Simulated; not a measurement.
# Ho2In2Ag4, PBE: a self-consistent calculation at fixed positions

Program: an electronic-structure code (development build), plane waves with its own PAW datasets. The cell matches entry 1509820 of the Crystallography Open Database, at 1.038 times its volume per atom.

## Input

Lengths are in Å, energies in eV and positions fractional. Keys for the starting density, mixing and convergence are left out.

```yaml
crystal:
  lattice:
    - [0.0, 6.97955825, 6.97955825]
    - [3.48977913, 0.0, 3.48977913]
    - [3.48977913, 3.48977913, 0.0]
  atoms:
    - { symbol: Ho, position: [0.0, 0.0, 0.0], spin: 4.0 }
    - { symbol: Ho, position: [0.5, 0.0, 0.0], spin: -4.0 }
    - { symbol: In, position: [0.25, 0.5, 0.5] }
    - { symbol: In, position: [0.75, 0.5, 0.5] }
    - { symbol: Ag, position: [0.125, 0.25, 0.25] }
    - { symbol: Ag, position: [0.625, 0.25, 0.25] }
    - { symbol: Ag, position: [0.375, 0.75, 0.75] }
    - { symbol: Ag, position: [0.875, 0.75, 0.75] }
kpoints:
  mp_grid: { grid: [3, 5, 5], shift: [0.5, 0.0, 0.0] }
magnetization:
  spin_polarized: true
scf:
  occupations: { method: fermi_dirac }
hamiltonian:
  pseudopotentials: { kind: paw }
  xc: pbe
basis:
  ecutwfc: 420
```

## Result

- Free energy: -64199.3384 eV per cell, -8024.9173 eV per atom (its zero depends on the PAW datasets)
- Energy extrapolated to zero smearing: -64199.1969 eV per cell
- Valence electrons: 144
- k-points at the start of the run: 38 (the crystal's symmetry wasn't imposed)
- Spin: collinear
- Total spin moment of the cell: about 0.0 μB

Electrons near each atom are the smooth valence density's integral over a sphere (radii in Å: Ho 1.40, In 1.40, Ag 1.40). The spheres may overlap, only waves up to 11 Å⁻¹ are summed, and the values aren't ionic charges. The spin moments are the program's own, from other spheres that don't overlap.

| Atom | Electrons | Spin moment, μB |
|---|---|---|
| Ho 1 | 18.89 | 3.57 |
| Ho 2 | 18.89 | -3.57 |
| In 3 | 11.47 | 0.00 |
| In 4 | 11.47 | 0.00 |
| Ag 5 | 18.11 | 0.00 |
| Ag 6 | 18.11 | 0.00 |
| Ag 7 | 18.11 | 0.00 |
| Ag 8 | 18.11 | 0.00 |

Long-wave Fourier components of the smooth valence density, as its integral over the cell times exp(-iG·r), in electrons:

| h k l | d, Å | Re | Im |
|---|---|---|---|
| 0 0 1 | 4.030 | 13.1 | 0.00 |
| 0 1 0 | 4.030 | 13.1 | 0.00 |
| 2 1 1 | 4.030 | 13.1 | 0.00 |
| 2 0 0 | 4.030 | 13.1 | 0.00 |
| 0 1 1 | 3.490 | -9.02 | 0.00 |
| 2 0 1 | 3.490 | -9.01 | 0.00 |
| 2 1 0 | 3.490 | -9.01 | 0.00 |
| 0 1 -1 | 2.468 | 78.2 | 0.00 |
| 2 1 2 | 2.468 | 78.2 | 0.00 |
| 2 2 1 | 2.468 | 78.2 | 0.00 |
| 2 -1 0 | 2.468 | 78.2 | 0.00 |
| 2 0 -1 | 2.468 | 78.2 | 0.00 |
| 4 1 1 | 2.468 | 78.2 | 0.00 |
| 2 2 2 | 2.104 | 9.78 | 0.00 |

This state isn't known to be the ground state. An open f shell has many self-consistent states, and a run often ends in a higher one.
